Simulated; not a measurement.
# Au2Tl2Cl8, a composed functional: a self-consistent calculation at fixed positions

Program: an electronic-structure code (development build), plane waves with its own PAW datasets. The cell matches entry 2018865 of the Crystallography Open Database, at 0.981 times its volume per atom.

## Input

Lengths are in Å, energies in eV and positions fractional. Keys for the starting density, mixing and convergence are left out.

```yaml
crystal:
  lattice:
    - [0.0, 5.787472, 0.0]
    - [6.109385, -2.893736, 0.0]
    - [2.014607, 0.0, -9.405283]
  atoms:
    - { symbol: Au, position: [0.0, 0.5, 0.5] }
    - { symbol: Au, position: [0.5, 0.5, 0.0] }
    - { symbol: Tl, position: [0.226, 0.0, 0.75] }
    - { symbol: Tl, position: [0.774, 0.0, 0.25] }
    - { symbol: Cl, position: [0.7956, 0.124, 0.57] }
    - { symbol: Cl, position: [0.6716, 0.876, 0.93] }
    - { symbol: Cl, position: [0.2044, 0.876, 0.43] }
    - { symbol: Cl, position: [0.3284, 0.124, 0.07] }
    - { symbol: Cl, position: [0.7211, 0.5388, 0.645] }
    - { symbol: Cl, position: [0.1823, 0.4612, 0.855] }
    - { symbol: Cl, position: [0.2789, 0.4612, 0.355] }
    - { symbol: Cl, position: [0.8177, 0.5388, 0.145] }
kpoints:
  mp_grid: { grid: [4, 3, 2], shift: [0.0, 0.0, 0.0] }
magnetization:
  spin_polarized: false
scf:
  occupations: { method: gaussian, width: 0.0163 }
  lower_state_search: "off"
hamiltonian:
  pseudopotentials: { kind: paw }
  xc: { exchange: rpbe, correlation: lda }
basis:
  ecutwfc: 420
```

## Result

- Free energy: -58442.2280 eV per cell, -4870.1857 eV per atom (its zero depends on the PAW datasets)
- Energy extrapolated to zero smearing: -58442.2280 eV per cell
- Valence electrons: 120
- k-points at the start of the run: 14
- Spin: not polarised

Electrons near each atom are the smooth valence density's integral over a sphere (radii in Å: Au 1.40, Tl 1.40, Cl 1.28). The spheres may overlap, only waves up to 11 Å⁻¹ are summed, and the values aren't ionic charges.

| Atom | Electrons |
|---|---|
| Au 1 | 18.13 |
| Au 2 | 18.13 |
| Tl 3 | 11.12 |
| Tl 4 | 11.12 |
| Cl 5 | 6.31 |
| Cl 6 | 6.31 |
| Cl 7 | 6.31 |
| Cl 8 | 6.31 |
| Cl 9 | 6.29 |
| Cl 10 | 6.29 |
| Cl 11 | 6.29 |
| Cl 12 | 6.29 |

Long-wave Fourier components of the smooth valence density, as the integral over the cell of the density times exp(-iG·r), in electrons:

| h k l | d, Å | Re | Im |
|---|---|---|---|
| 0 1 0 | 5.974 | -17.6 | 0.00 |
| 1 0 0 | 5.209 | 3.53 | 0.00 |
| 1 -1 0 | 5.209 | 3.53 | 0.00 |
| 1 0 1 | 4.744 | -23.6 | 0.00 |
| 1 -1 -1 | 4.744 | 23.6 | 0.00 |
| 0 0 2 | 4.703 | 19.4 | 0.00 |
| 1 0 -1 | 4.390 | -42.6 | 0.00 |
| 1 -1 1 | 4.390 | 42.6 | 0.00 |
| 0 1 2 | 4.141 | -39.1 | 0.00 |
| 1 0 2 | 3.661 | 12.8 | 0.00 |
| 1 -1 -2 | 3.661 | 12.8 | 0.00 |
| 0 1 -2 | 3.368 | -24.5 | 0.00 |
| 1 0 -2 | 3.342 | -19.0 | 0.00 |
| 1 -1 2 | 3.342 | -19.0 | 0.00 |

This state isn't known to be the ground state.
